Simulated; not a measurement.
# Ba2Zn2P2F2, HSE06: a self-consistent calculation at fixed positions

Program: an electronic-structure code (development build), plane waves with its own PAW datasets. The cell matches entry 7203812 of the Crystallography Open Database, at 1.034 times its volume per atom.

## Input

Lengths are in Å, energies in eV and positions fractional. Keys for the starting density, mixing and convergence are left out.

```yaml
crystal:
  lattice:
    - [4.202925, 0.0, 0.0]
    - [0.0, 4.202925, 0.0]
    - [0.0, 0.0, 9.563431]
  atoms:
    - { symbol: Ba, position: [0.25, 0.25, 0.33177] }
    - { symbol: Ba, position: [0.75, 0.75, 0.66823] }
    - { symbol: Zn, position: [0.25, 0.75, 0.0] }
    - { symbol: Zn, position: [0.75, 0.25, 0.0] }
    - { symbol: P, position: [0.75, 0.75, 0.1491] }
    - { symbol: P, position: [0.25, 0.25, 0.8509] }
    - { symbol: F, position: [0.25, 0.75, 0.5] }
    - { symbol: F, position: [0.75, 0.25, 0.5] }
kpoints:
  mp_grid: { grid: [3, 3, 1], shift: [0, 0, 0] }
magnetization:
  spin_polarized: false
scf:
  occupations: { method: gaussian, width: 0.0204 }
hamiltonian:
  pseudopotentials: { kind: paw }
  xc: hse06
basis:
  ecutwfc: 420
```

## Result

The hybrid ran on the mesh above. Its free energy and density were then corrected to a 4×4×2 mesh, by adding the change that a PBE run showed between the two meshes.

- Free energy: -21685.4395 eV per cell, -2710.6799 eV per atom (its zero depends on the PAW datasets)
- Valence electrons: 68
- k-points at the start of the run: 3
- Spin: not polarised

Electrons near each atom are the smooth valence density's integral over a sphere (radii in Å: Ba 1.40, Zn 1.40, P 1.39, F 0.96). The spheres may overlap, only waves up to 11 Å⁻¹ are summed, and the values aren't ionic charges.

| Atom | Electrons |
|---|---|
| Ba 1 | 7.34 |
| Ba 2 | 7.34 |
| Zn 3 | 11.26 |
| Zn 4 | 11.26 |
| P 5 | 4.58 |
| P 6 | 4.58 |
| F 7 | 6.75 |
| F 8 | 6.75 |

Long-wave Fourier components of the smooth valence density, as its integral over the cell times exp(-iG·r), in electrons:

| h k l | d, Å | Re | Im |
|---|---|---|---|
| 0 0 1 | 9.563 | 6.01 | 0.00 |
| 0 0 2 | 4.782 | 24.8 | 0.00 |
| 0 1 1 | 3.848 | -4.06 | 0.00 |
| 0 1 -1 | 3.848 | 4.06 | 0.00 |
| 1 0 1 | 3.848 | -4.06 | 0.00 |
| 1 0 -1 | 3.848 | 4.06 | 0.00 |
| 0 0 3 | 3.188 | 9.63 | 0.00 |
| 0 1 2 | 3.157 | 10.3 | 0.00 |
| 0 1 -2 | 3.157 | -10.3 | 0.00 |
| 1 0 2 | 3.157 | 10.3 | 0.00 |
| 1 0 -2 | 3.157 | -10.3 | 0.00 |
| 1 1 0 | 2.972 | 17.5 | 0.00 |
| 1 -1 0 | 2.972 | -17.5 | 0.00 |
| 1 1 1 | 2.838 | 6.74 | 0.00 |

This state isn't known to be the ground state.
